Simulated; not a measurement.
# HfSi, PBE: a self-consistent calculation at fixed positions

Program: an electronic-structure code (development build), plane waves with its own PAW datasets. The cell is a known structure type with other elements put in, then strained and with its atoms displaced. It was generated, and needn't be a real material.

## Input

Lengths are in Å, energies in eV and positions fractional. Keys for the starting density, mixing and convergence are left out.

```yaml
crystal:
  lattice:
    - [0.010274, 2.560904, 2.535589]
    - [2.528527, 0.025497, 2.520366]
    - [2.528683, 2.545838, 0.02534]
  atoms:
    - { symbol: Hf, position: [0.496065, 0.484458, 0.531801] }
    - { symbol: Si, position: [0.038296, 0.021894, 0.92589] }
kpoints:
  mp_grid: { grid: [6, 6, 6], shift: [0.5, 0.0, 0.5] }
magnetization:
  spin_polarized: false
scf:
  occupations: { method: fermi_dirac }
  lower_state_search: "off"
hamiltonian:
  pseudopotentials: { kind: paw }
  xc: pbe
basis:
  ecutwfc: 420
```

## Result

- Free energy: -16357.0802 eV per cell, -8178.5401 eV per atom (its zero depends on the PAW datasets)
- Energy extrapolated to zero smearing: -16357.0745 eV per cell
- Valence electrons: 30
- k-points at the start of the run: 108
- Spin: not polarised

Electrons near each atom are the smooth valence density's integral over a sphere (radii in Å: Hf 1.40, Si 1.40). The spheres may overlap, only waves up to 11 Å⁻¹ are summed, and the values aren't ionic charges.

| Atom | Electrons |
|---|---|
| Hf 1 | 24.48 |
| Si 2 | 4.14 |

Long-wave Fourier components of the smooth valence density, as its integral over the cell times exp(-iG·r), in electrons:

| h k l | d, Å | Re | Im |
|---|---|---|---|
| 1 1 1 | 2.941 | -16.1 | 1.43 |
| 1 0 0 | 2.925 | -16.1 | -0.70 |
| 0 0 1 | 2.902 | -15.8 | 3.91 |
| 0 1 0 | 2.901 | -15.9 | -1.82 |
| 1 0 1 | 2.540 | 15.8 | -2.52 |
| 0 1 1 | 2.523 | 15.8 | -1.34 |
| 1 1 0 | 2.515 | 15.7 | 1.61 |
| 2 1 1 | 1.802 | 10.4 | -0.55 |
| 1 1 2 | 1.794 | 10.0 | -2.91 |
| 1 -1 0 | 1.787 | 10.3 | -0.75 |
| 1 2 1 | 1.785 | 10.3 | 0.21 |
| 1 0 -1 | 1.778 | 10.0 | 2.36 |
| 0 1 -1 | 1.773 | 9.82 | 3.07 |
| 2 1 2 | 1.539 | -8.18 | 1.99 |

This state isn't known to be the ground state.
